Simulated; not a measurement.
# O8KRu4, r2SCAN: a self-consistent calculation at fixed positions

Program: an electronic-structure code (development build), plane waves with its own PAW datasets. The cell matches entry 1528205 of the Crystallography Open Database, at 1.046 times its volume per atom.

## Input

Lengths are in Å, energies in eV and positions fractional. Keys for the starting density, mixing and convergence are left out.

```yaml
crystal:
  lattice:
    - [-5.01738727, 5.01738727, 1.58718968]
    - [5.01738727, -5.01738727, 1.58718968]
    - [5.01738727, 5.01738727, -1.58718968]
  atoms:
    - { symbol: O, position: [0.1578, 0.5458, 0.7036] }
    - { symbol: O, position: [0.5458, 0.8422, 0.388] }
    - { symbol: O, position: [0.8422, 0.4542, 0.2964] }
    - { symbol: O, position: [0.4542, 0.1578, 0.612] }
    - { symbol: K, position: [0.5, 0.5, 0.0] }
    - { symbol: Ru, position: [0.1677, 0.3502, 0.5179] }
    - { symbol: Ru, position: [0.3502, 0.8323, 0.1825] }
    - { symbol: Ru, position: [0.8323, 0.6498, 0.4821] }
    - { symbol: Ru, position: [0.6498, 0.1677, 0.8175] }
    - { symbol: O, position: [0.1985, 0.1478, 0.3463] }
    - { symbol: O, position: [0.1478, 0.8015, 0.9493] }
    - { symbol: O, position: [0.8015, 0.8522, 0.6537] }
    - { symbol: O, position: [0.8522, 0.1985, 0.0507] }
kpoints:
  mp_grid: { grid: [6, 6, 3], shift: [0.0, 0.0, 0.5] }
magnetization:
  spin_polarized: false
scf:
  occupations: { method: methfessel_paxton, width: 0.0224 }
  lower_state_search: "off"
hamiltonian:
  pseudopotentials: { kind: paw }
  xc: r2scan
basis:
  ecutwfc: 500
```

## Result

- Free energy: -29648.9464 eV per cell, -2280.6882 eV per atom (its zero depends on the PAW datasets)
- Energy extrapolated to zero smearing: -29648.9464 eV per cell
- Valence electrons: 121
- k-points at the start of the run: 56
- Spin: not polarised

Electrons near each atom are the smooth valence density's integral over a sphere (radii in Å: O 0.95, K 1.40, Ru 1.40). The spheres may overlap, only waves up to 11 Å⁻¹ are summed, and the values aren't ionic charges.

| Atom | Electrons |
|---|---|
| O 1 | 5.71 |
| O 2 | 5.71 |
| O 3 | 5.71 |
| O 4 | 5.71 |
| K 5 | 7.82 |
| Ru 6 | 15.50 |
| Ru 7 | 15.50 |
| Ru 8 | 15.50 |
| Ru 9 | 15.50 |
| O 10 | 5.68 |
| O 11 | 5.68 |
| O 12 | 5.68 |
| O 13 | 5.68 |

Long-wave Fourier components of the smooth valence density, as its integral over the cell times exp(-iG·r), in electrons:

| h k l | d, Å | Re | Im |
|---|---|---|---|
| 0 0 1 | 7.096 | -16.5 | 0.00 |
| 1 -1 0 | 7.096 | -16.5 | 0.00 |
| 1 -1 1 | 5.017 | -21.2 | 0.00 |
| 1 -1 -1 | 5.017 | -21.2 | 0.00 |
| 0 0 2 | 3.548 | 10.4 | 0.00 |
| 2 -2 0 | 3.548 | 10.4 | 0.00 |
| 1 -1 2 | 3.173 | 31.9 | 0.00 |
| 1 -1 -2 | 3.173 | 16.8 | 0.00 |
| 2 -2 1 | 3.173 | 16.8 | 0.00 |
| 2 -2 -1 | 3.173 | 31.9 | 0.00 |
| 1 0 0 | 3.027 | -2.28 | 0.00 |
| 1 0 -1 | 3.027 | -2.28 | 0.00 |
| 0 1 0 | 3.027 | -2.28 | 0.00 |
| 0 1 -1 | 3.027 | -2.28 | 0.00 |

This state isn't known to be the ground state.
